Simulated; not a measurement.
# ONH3, a composed functional: a self-consistent calculation at fixed positions

Program: an electronic-structure code (development build), plane waves with its own PAW datasets. The system is an isolated atom, molecule or cluster in a periodic box.

## Input

Lengths are in Å, energies in eV and positions fractional. Keys for the starting density, mixing and convergence are left out.

```yaml
crystal:
  lattice:
    - [10.733309, 0.0, 0.0]
    - [0.0, 11.185649, 0.0]
    - [0.0, 0.0, 11.525565]
  atoms:
    - { symbol: O, position: [0.467189176, 0.503472899, 0.434568202] }
    - { symbol: "N", position: [0.479601336, 0.499779103, 0.547443644] }
    - { symbol: H, position: [0.445936338, 0.427902971, 0.415283139] }
    - { symbol: H, position: [0.517715136, 0.572097029, 0.584716861] }
    - { symbol: H, position: [0.554063662, 0.428524897, 0.570198591] }
kpoints:
  mp_grid: { grid: [1, 1, 1], shift: [0.0, 0.0, 0.0] }
magnetization:
  spin_polarized: false
scf:
  occupations: { method: fermi_dirac, width: 0.0111 }
  lower_state_search: "off"
hamiltonian:
  pseudopotentials: { kind: paw }
  xc: { exchange: r2scan, correlation: pbe }
basis:
  ecutwfc: 500
```

## Result

- Free energy: -998.8801 eV per cell, -199.7760 eV per atom (its zero depends on the PAW datasets)
- Energy extrapolated to zero smearing: -998.8801 eV per cell
- Valence electrons: 14
- k-points at the start of the run: 1
- Spin: not polarised

Electrons near each atom are the smooth valence density's integral over a sphere (radii in Å: O 0.95, N 1.02, H 0.66). The spheres may overlap, only waves up to 11 Å⁻¹ are summed, and the values aren't ionic charges.

| Atom | Electrons |
|---|---|
| O 1 | 6.21 |
| N 2 | 5.67 |
| H 3 | 1.25 |
| H 4 | 1.00 |
| H 5 | 0.78 |

Long-wave Fourier components of the smooth valence density, as its integral over the cell times exp(-iG·r), in electrons:

| h k l | d, Å | Re | Im |
|---|---|---|---|
| 0 0 1 | 11.526 | -12.6 | -0.52 |
| 0 1 0 | 11.186 | -13.4 | -0.19 |
| 1 0 0 | 10.733 | -13.2 | -1.82 |
| 0 1 1 | 8.027 | 12.0 | 0.73 |
| 0 1 -1 | 8.027 | 12.1 | -0.39 |
| 1 0 1 | 7.855 | 11.4 | 2.13 |
| 1 0 -1 | 7.855 | 12.4 | 1.14 |
| 1 1 0 | 7.745 | 12.7 | 1.94 |
| 1 -1 0 | 7.745 | 12.7 | 1.63 |
| 1 1 1 | 6.428 | -10.9 | -2.22 |
| 1 1 -1 | 6.428 | -11.9 | -1.25 |
| 1 -1 1 | 6.428 | -11.0 | -2.04 |
| 1 -1 -1 | 6.428 | -11.8 | -0.88 |
| 0 0 2 | 5.763 | 8.79 | 0.85 |

This state isn't known to be the ground state.
